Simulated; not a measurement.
# Mn3ZnN, a composed functional: a self-consistent calculation at fixed positions

Program: an electronic-structure code (development build), plane waves with its own PAW datasets. The cell matches entry 1009051 of the Crystallography Open Database, at 1.024 times its volume per atom.

## Input

Lengths are in Å, energies in eV and positions fractional. Keys for the starting density, mixing and convergence are left out.

```yaml
crystal:
  lattice:
    - [3.932977, 0.0, 0.0]
    - [0.0, 3.932977, 0.0]
    - [0.0, 0.0, 3.932977]
  atoms:
    - { symbol: Mn, position: [0.0, 0.5, 0.5], spin: 4.5 }
    - { symbol: Mn, position: [0.5, 0.0, 0.5], spin: -4.5 }
    - { symbol: Mn, position: [0.5, 0.5, 0.0], spin: 4.5 }
    - { symbol: Zn, position: [0.0, 0.0, 0.0] }
    - { symbol: "N", position: [0.5, 0.5, 0.5] }
kpoints:
  mp_grid: { grid: [3, 3, 3], shift: [0, 0, 0] }
magnetization:
  spin_polarized: true
scf:
  occupations: { method: fermi_dirac }
hamiltonian:
  pseudopotentials: { kind: paw }
  xc: { exchange: pbe, correlation: pbe, exx: { coeff: 0.107 } }
basis:
  ecutwfc: 420
```

## Result

The hybrid ran on the mesh above. Its free energy and density were then corrected to a 5×5×5 mesh, by adding the change that a PBE run showed between the two meshes.

- Free energy: -15399.2008 eV per cell, -3079.8402 eV per atom (its zero depends on the PAW datasets)
- Valence electrons: 62
- k-points at the start of the run: 6
- Spin: collinear
- Total spin moment of the cell: about 3.0 μB

Electrons near each atom are the smooth valence density's integral over a sphere (radii in Å: Mn 1.40, Zn 1.40, N 1.02). The spheres may overlap, only waves up to 11 Å⁻¹ are summed, and the values aren't ionic charges. The spin moments are the program's own, from other spheres that don't overlap.

| Atom | Electrons | Spin moment, μB |
|---|---|---|
| Mn 1 | 14.78 | 3.15 |
| Mn 2 | 14.77 | -3.01 |
| Mn 3 | 14.78 | 3.15 |
| Zn 4 | 11.43 | -0.03 |
| N 5 | 5.19 | -0.02 |

Long-wave Fourier components of the smooth valence density, as its integral over the cell times exp(-iG·r), in electrons:

| h k l | d, Å | Re | Im |
|---|---|---|---|
| 0 0 1 | 3.933 | -6.20 | 0.00 |
| 0 1 0 | 3.933 | -6.21 | 0.00 |
| 1 0 0 | 3.933 | -6.20 | 0.00 |
| 0 1 1 | 2.781 | 1.36 | 0.00 |
| 0 1 -1 | 2.781 | 1.36 | 0.00 |
| 1 0 1 | 2.781 | 1.33 | 0.00 |
| 1 0 -1 | 2.781 | 1.33 | 0.00 |
| 1 1 0 | 2.781 | 1.36 | 0.00 |
| 1 -1 0 | 2.781 | 1.36 | 0.00 |
| 1 1 1 | 2.271 | 29.8 | 0.00 |
| 1 1 -1 | 2.271 | 29.8 | 0.00 |
| 1 -1 1 | 2.271 | 29.8 | 0.00 |
| 1 -1 -1 | 2.271 | 29.8 | 0.00 |
| 0 0 2 | 1.966 | 30.5 | 0.00 |

This state isn't known to be the ground state.
